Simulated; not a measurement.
# Ca2Cl2F, PBE: a self-consistent calculation at fixed positions

Program: an electronic-structure code (development build), plane waves with its own PAW datasets. The cell is a crystal's, with a point defect. It was generated, and needn't be a real material.

## Input

Lengths are in Å, energies in eV and positions fractional. Keys for the starting density, mixing and convergence are left out.

```yaml
crystal:
  lattice:
    - [3.934293, -0.023227, 0.007632]
    - [-0.023227, 3.984639, 0.037799]
    - [0.013362, 0.066181, 6.910058]
  atoms:
    - { symbol: Ca, position: [0.230621, 0.259822, 0.20657] }
    - { symbol: Ca, position: [0.747561, 0.745854, 0.775189] }
    - { symbol: Cl, position: [0.278375, 0.190585, 0.644521] }
    - { symbol: Cl, position: [0.768995, 0.751076, 0.365314] }
    - { symbol: F, position: [0.312232, 0.782204, 0.999998] }
kpoints:
  mp_grid: { grid: [5, 5, 3], shift: [0.5, 0.5, 0.0] }
magnetization:
  spin_polarized: false
scf:
  occupations: { method: fermi_dirac, width: 0.0139 }
  lower_state_search: "off"
hamiltonian:
  pseudopotentials: { kind: paw }
  xc: pbe
basis:
  ecutwfc: 420
```

## Result

- Free energy: -6610.3679 eV per cell, -1322.0736 eV per atom (its zero depends on the PAW datasets)
- Energy extrapolated to zero smearing: -6610.3667 eV per cell
- Valence electrons: 41
- k-points at the start of the run: 38
- Spin: not polarised

Electrons near each atom are the smooth valence density's integral over a sphere (radii in Å: Ca 1.40, Cl 1.28, F 0.96). The spheres may overlap, only waves up to 11 Å⁻¹ are summed, and the values aren't ionic charges.

| Atom | Electrons |
|---|---|
| Ca 1 | 8.36 |
| Ca 2 | 8.41 |
| Cl 3 | 6.26 |
| Cl 4 | 6.26 |
| F 5 | 6.69 |

Long-wave Fourier components of the smooth valence density, as its integral over the cell times exp(-iG·r), in electrons:

| h k l | d, Å | Re | Im |
|---|---|---|---|
| 0 0 1 | 6.909 | 2.56 | 0.45 |
| 0 1 0 | 3.984 | 2.45 | 6.30 |
| 1 0 0 | 3.934 | -1.90 | -5.46 |
| 0 1 1 | 3.480 | -5.81 | 6.07 |
| 0 0 2 | 3.454 | -6.80 | -1.21 |
| 1 0 1 | 3.425 | -7.58 | -8.05 |
| 0 1 -1 | 3.423 | 5.93 | 3.18 |
| 1 0 -1 | 3.413 | 3.73 | -4.46 |
| 1 -1 0 | 2.816 | 11.2 | -0.14 |
| 1 1 0 | 2.783 | -12.3 | -3.73 |
| 0 1 2 | 2.635 | -8.43 | 3.91 |
| 1 -1 -1 | 2.617 | -8.14 | 2.31 |
| 1 0 2 | 2.601 | -11.8 | -4.33 |
| 1 -1 1 | 2.598 | -4.40 | 2.32 |

This state isn't known to be the ground state.
